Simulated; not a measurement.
# CSH3, r2SCAN: a self-consistent calculation at fixed positions

Program: an electronic-structure code (development build), plane waves with its own PAW datasets. The system is an isolated atom, molecule or cluster in a periodic box.

## Input

Lengths are in Å, energies in eV and positions fractional. Keys for the starting density, mixing and convergence are left out.

```yaml
crystal:
  lattice:
    - [11.701764, 0.0, 0.0]
    - [0.0, 11.422957, 0.0]
    - [0.0, 0.0, 10.890075]
  atoms:
    - { symbol: C, position: [0.449413033, 0.505051225, 0.489269359] }
    - { symbol: S, position: [0.597723838, 0.540353944, 0.531889024], spin: 1.0 }
    - { symbol: H, position: [0.402276162, 0.491759174, 0.564294672] }
    - { symbol: H, position: [0.419223567, 0.576431866, 0.437147756] }
    - { symbol: H, position: [0.450807794, 0.423568134, 0.435705328] }
kpoints:
  mp_grid: { grid: [1, 1, 1], shift: [0.0, 0.0, 0.0] }
magnetization:
  spin_polarized: true
scf:
  occupations: { method: fermi_dirac, width: 0.0669 }
hamiltonian:
  pseudopotentials: { kind: paw }
  xc: r2scan
basis:
  ecutwfc: 500
```

## Result

- Free energy: -1204.2593 eV per cell, -240.8519 eV per atom (its zero depends on the PAW datasets)
- Energy extrapolated to zero smearing: -1204.2592 eV per cell
- Valence electrons: 13
- k-points at the start of the run: 1
- Spin: collinear
- Total spin moment of the cell: about 1.0 μB

Electrons near each atom are the smooth valence density's integral over a sphere (radii in Å: C 1.06, S 1.32, H 0.66). The spheres may overlap, only waves up to 11 Å⁻¹ are summed, and the values aren't ionic charges. The spin moments are the program's own, from other spheres that don't overlap.

| Atom | Electrons | Spin moment, μB |
|---|---|---|
| C 1 | 4.61 | 0.00 |
| S 2 | 5.19 | 0.34 |
| H 3 | 1.01 | 0.00 |
| H 4 | 0.92 | 0.01 |
| H 5 | 0.85 | 0.02 |

Long-wave Fourier components of the smooth valence density, as its integral over the cell times exp(-iG·r), in electrons:

| h k l | d, Å | Re | Im |
|---|---|---|---|
| 1 0 0 | 11.702 | -10.8 | 0.90 |
| 0 1 0 | 11.423 | -12.0 | 1.53 |
| 0 0 1 | 10.890 | -12.0 | 0.53 |
| 1 1 0 | 8.174 | 9.33 | -1.91 |
| 1 -1 0 | 8.174 | 10.8 | 0.41 |
| 1 0 1 | 7.972 | 9.23 | -1.07 |
| 1 0 -1 | 7.972 | 10.8 | -0.45 |
| 0 1 1 | 7.882 | 10.9 | -1.93 |
| 0 1 -1 | 7.882 | 11.3 | -0.88 |
| 1 1 1 | 6.537 | -7.76 | 1.86 |
| 1 1 -1 | 6.537 | -9.48 | 1.54 |
| 1 -1 1 | 6.537 | -9.43 | 0.04 |
| 1 -1 -1 | 6.537 | -10.4 | -0.91 |
| 2 0 0 | 5.851 | 5.82 | -0.54 |

This state isn't known to be the ground state.
